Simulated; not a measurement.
# Ir4B4Y2O8Ag2N4Na2, a composed functional: a self-consistent calculation at fixed positions

Program: an electronic-structure code (development build), plane waves with its own PAW datasets. The cell is a stack of two films. It was generated, and needn't be a real material.

## Input

Lengths are in Å, energies in eV and positions fractional. Keys for the starting density, mixing and convergence are left out.

```yaml
crystal:
  lattice:
    - [5.933898, 0.038319, -0.036585]
    - [1.744081, 6.151808, -0.024898]
    - [-0.067248, -0.026008, 11.040549]
  atoms:
    - { symbol: Ir, position: [0.174725, 0.900091, 0.047773] }
    - { symbol: Ir, position: [0.059355, 0.294572, 0.138151] }
    - { symbol: Ir, position: [0.662701, 0.886627, 0.04789] }
    - { symbol: Ir, position: [0.338922, 0.131798, 0.322563] }
    - { symbol: B, position: [0.35244, 0.063371, 0.159784] }
    - { symbol: B, position: [0.833433, 0.171988, 0.024125] }
    - { symbol: B, position: [0.993569, 0.41758, 0.295768] }
    - { symbol: B, position: [0.024655, 0.646677, 0.08418] }
    - { symbol: "Y", position: [0.855499, 0.954769, 0.271623] }
    - { symbol: "Y", position: [0.47687, 0.514654, 0.18562] }
    - { symbol: O, position: [0.98603, 0.938524, 0.433438] }
    - { symbol: O, position: [0.054034, 0.868213, 0.626022] }
    - { symbol: O, position: [0.375226, 0.3458, 0.634923] }
    - { symbol: O, position: [0.451665, 0.270811, 0.447987] }
    - { symbol: Ag, position: [0.242714, 0.109842, 0.541416] }
    - { symbol: "N", position: [0.468241, 0.377993, 0.549553] }
    - { symbol: "N", position: [0.961769, 0.83645, 0.535899] }
    - { symbol: Na, position: [0.71521, 0.61334, 0.53597] }
    - { symbol: O, position: [0.4163, 0.90452, 0.917024] }
    - { symbol: O, position: [0.497417, 0.828731, 0.710422] }
    - { symbol: O, position: [0.955605, 0.394563, 0.699241] }
    - { symbol: O, position: [0.016138, 0.323761, 0.917264] }
    - { symbol: Na, position: [0.227944, 0.631126, 0.817517] }
    - { symbol: Ag, position: [0.69911, 0.110589, 0.822615] }
    - { symbol: "N", position: [0.510615, 0.894856, 0.818742] }
    - { symbol: "N", position: [0.920937, 0.31644, 0.807488] }
kpoints:
  mp_grid: { grid: [3, 3, 2], shift: [0.0, 0.0, 0.5] }
magnetization:
  spin_polarized: false
scf:
  occupations: { method: gaussian, width: 0.1004 }
  lower_state_search: "off"
hamiltonian:
  pseudopotentials: { kind: paw }
  xc: { exchange: { pbe: 0.71, b88: 0.29 }, correlation: lyp }
basis:
  ecutwfc: 420
```

## Result

- Free energy: -80282.1859 eV per cell, -3087.7764 eV per atom (its zero depends on the PAW datasets)
- Energy extrapolated to zero smearing: -80282.1516 eV per cell
- Valence electrons: 226
- k-points at the start of the run: 9
- Spin: not polarised

Electrons near each atom are the smooth valence density's integral over a sphere (radii in Å: Ir 1.40, B 1.15, Y 1.40, O 0.95, Ag 1.40, N 1.02, Na 1.40). The spheres may overlap, only waves up to 11 Å⁻¹ are summed, and the values aren't ionic charges.

| Atom | Electrons |
|---|---|
| Ir 1 | 16.31 |
| Ir 2 | 16.59 |
| Ir 3 | 16.11 |
| Ir 4 | 16.66 |
| B 5 | 3.76 |
| B 6 | 2.71 |
| B 7 | 2.82 |
| B 8 | 2.73 |
| Y 9 | 9.17 |
| Y 10 | 8.71 |
| O 11 | 5.97 |
| O 12 | 6.10 |
| O 13 | 6.22 |
| O 14 | 6.05 |
| Ag 15 | 18.26 |
| N 16 | 6.29 |
| N 17 | 6.10 |
| Na 18 | 8.33 |
| O 19 | 6.18 |
| O 20 | 5.90 |
| O 21 | 5.76 |
| O 22 | 5.79 |
| Na 23 | 8.21 |
| Ag 24 | 18.29 |
| N 25 | 6.22 |
| N 26 | 5.54 |

Long-wave Fourier components of the smooth valence density, as its integral over the cell times exp(-iG·r), in electrons:

| h k l | d, Å | Re | Im |
|---|---|---|---|
| 0 0 1 | 11.040 | 10.9 | 0.66 |
| 0 1 0 | 6.140 | 49.3 | -21.2 |
| 1 0 0 | 5.698 | 2.69 | -19.7 |
| 0 0 2 | 5.520 | 10.0 | -17.7 |
| 0 1 -1 | 5.377 | 15.0 | 20.3 |
| 0 1 1 | 5.356 | 1.67 | 10.7 |
| 1 0 -1 | 5.085 | 19.7 | 22.0 |
| 1 0 1 | 5.042 | -6.61 | 7.63 |
| 1 1 0 | 4.916 | -20.1 | -8.84 |
| 1 1 -1 | 4.512 | 11.1 | -16.0 |
| 1 1 1 | 4.470 | 2.41 | 3.80 |
| 0 1 -2 | 4.114 | 6.16 | 0.83 |
| 0 1 2 | 4.096 | 24.9 | 27.9 |
| 1 0 -2 | 3.986 | 17.6 | 2.63 |

This state isn't known to be the ground state.
